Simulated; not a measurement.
# HgO2I4, PBE: a self-consistent calculation at fixed positions

Program: an electronic-structure code (development build), plane waves with its own PAW datasets. The cell is a known structure type with other elements put in, then strained and with its atoms displaced. It was generated, and needn't be a real material.

## Input

Lengths are in Å, energies in eV and positions fractional. Keys for the starting density, mixing and convergence are left out.

```yaml
crystal:
  lattice:
    - [-0.005472, 6.16096, -0.003551]
    - [6.171781, -0.005472, -0.035233]
    - [3.118385, 3.081295, -6.116475]
  atoms:
    - { symbol: Hg, position: [0.998297, 0.998058, 0.010736] }
    - { symbol: O, position: [0.497954, 0.507341, 0.986219] }
    - { symbol: I, position: [0.369591, 0.402484, 0.720245] }
    - { symbol: I, position: [0.622177, 0.108997, 0.253957] }
    - { symbol: I, position: [0.893122, 0.877736, 0.752877] }
    - { symbol: I, position: [0.142892, 0.646906, 0.244706] }
    - { symbol: O, position: [0.755967, 0.261181, 0.48756] }
kpoints:
  mp_grid: { grid: [4, 4, 3], shift: [0.5, 0.0, 0.0] }
magnetization:
  spin_polarized: false
scf:
  occupations: { method: cold, width: 0.0541 }
  lower_state_search: "off"
hamiltonian:
  pseudopotentials: { kind: paw }
  xc: pbe
basis:
  ecutwfc: 420
```

## Result

- Free energy: -44990.0593 eV per cell, -6427.1513 eV per atom (its zero depends on the PAW datasets)
- Energy extrapolated to zero smearing: -44990.0601 eV per cell
- Valence electrons: 100
- k-points at the start of the run: 24
- Spin: not polarised

Electrons near each atom are the smooth valence density's integral over a sphere (radii in Å: Hg 1.40, O 0.95, I 1.40). The spheres may overlap, only waves up to 11 Å⁻¹ are summed, and the values aren't ionic charges.

| Atom | Electrons |
|---|---|
| Hg 1 | 18.78 |
| O 2 | 5.23 |
| I 3 | 14.90 |
| I 4 | 14.96 |
| I 5 | 14.95 |
| I 6 | 14.96 |
| O 7 | 5.24 |

Long-wave Fourier components of the smooth valence density, as its integral over the cell times exp(-iG·r), in electrons:

| h k l | d, Å | Re | Im |
|---|---|---|---|
| 0 0 1 | 6.097 | 15.2 | -1.36 |
| 0 1 1 | 5.532 | 13.7 | 3.01 |
| 1 0 1 | 5.502 | 14.4 | -2.59 |
| 1 0 0 | 5.496 | 11.8 | 2.85 |
| 0 1 0 | 5.481 | 12.2 | -0.99 |
| 1 -1 0 | 4.364 | 15.3 | 2.25 |
| 1 1 1 | 4.356 | 15.3 | -0.52 |
| 1 -1 -1 | 3.561 | 22.3 | -45.1 |
| 1 1 2 | 3.559 | 23.1 | -45.7 |
| 1 -1 1 | 3.537 | 21.1 | 44.7 |
| 1 1 0 | 3.530 | 28.1 | 44.5 |
| 0 1 2 | 3.413 | 6.19 | -5.98 |
| 1 0 2 | 3.395 | 3.66 | 5.82 |
| 1 0 -1 | 3.391 | 10.3 | -4.31 |

This state isn't known to be the ground state.
